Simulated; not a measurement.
# N2Ag2O2C2, a composed functional: a self-consistent calculation at fixed positions

Program: an electronic-structure code (development build), plane waves with its own PAW datasets. The cell is strained, with displaced atoms. It was generated, and needn't be a real material.

## Input

Lengths are in Å, energies in eV and positions fractional. Keys for the starting density, mixing and convergence are left out.

```yaml
crystal:
  lattice:
    - [5.503032, 0.003054, -0.000968]
    - [0.003555, 6.409551, -0.006607]
    - [-0.000604, -0.003542, 3.424667]
  atoms:
    - { symbol: "N", position: [0.777905, 0.248369, 0.207052] }
    - { symbol: "N", position: [0.216704, 0.756022, 0.776752] }
    - { symbol: Ag, position: [0.001045, 0.012915, 0.01045] }
    - { symbol: Ag, position: [0.99911, 0.498609, 0.000264] }
    - { symbol: O, position: [0.360674, 0.243577, 0.430365] }
    - { symbol: O, position: [0.622978, 0.74555, 0.562983] }
    - { symbol: C, position: [0.576057, 0.239998, 0.316172] }
    - { symbol: C, position: [0.411749, 0.74878, 0.672021] }
kpoints:
  mp_grid: { grid: [3, 3, 5], shift: [0.0, 0.0, 0.0] }
magnetization:
  spin_polarized: false
scf:
  occupations: { method: fermi_dirac }
  lower_state_search: "off"
hamiltonian:
  pseudopotentials: { kind: paw }
  xc:
    exchange: { pbe: { weight: 1.0, kappa: 1.082, mu: 0.1008 } }
    correlation: lda
basis:
  ecutwfc: 420
```

## Result

- Free energy: -17489.5347 eV per cell, -2186.1918 eV per atom (its zero depends on the PAW datasets)
- Energy extrapolated to zero smearing: -17489.5347 eV per cell
- Valence electrons: 68
- k-points at the start of the run: 23
- Spin: not polarised

Electrons near each atom are the smooth valence density's integral over a sphere (radii in Å: N 1.02, Ag 1.40, O 0.95, C 1.06). The spheres may overlap, only waves up to 11 Å⁻¹ are summed, and the values aren't ionic charges.

| Atom | Electrons |
|---|---|
| N 1 | 5.48 |
| N 2 | 5.54 |
| Ag 3 | 18.04 |
| Ag 4 | 17.98 |
| O 5 | 5.88 |
| O 6 | 5.93 |
| C 7 | 5.42 |
| C 8 | 5.72 |

Long-wave Fourier components of the smooth valence density, as its integral over the cell times exp(-iG·r), in electrons:

| h k l | d, Å | Re | Im |
|---|---|---|---|
| 0 1 0 | 6.410 | 0.43 | -1.51 |
| 1 0 0 | 5.503 | 21.8 | -0.58 |
| 1 1 0 | 4.178 | 3.10 | -1.99 |
| 1 -1 0 | 4.173 | -3.43 | 1.06 |
| 0 0 1 | 3.425 | 18.3 | -1.06 |
| 0 2 0 | 3.205 | 5.34 | -2.65 |
| 0 1 -1 | 3.023 | 14.1 | -0.75 |
| 0 1 1 | 3.018 | -14.3 | -2.69 |
| 1 0 -1 | 2.908 | 26.2 | 1.27 |
| 1 0 1 | 2.907 | 37.5 | 0.05 |
| 1 2 0 | 2.771 | 31.8 | -0.66 |
| 1 -2 0 | 2.768 | 31.2 | 1.47 |
| 2 0 0 | 2.752 | 18.9 | -0.17 |
| 1 1 -1 | 2.651 | 1.90 | -0.47 |

This state isn't known to be the ground state.
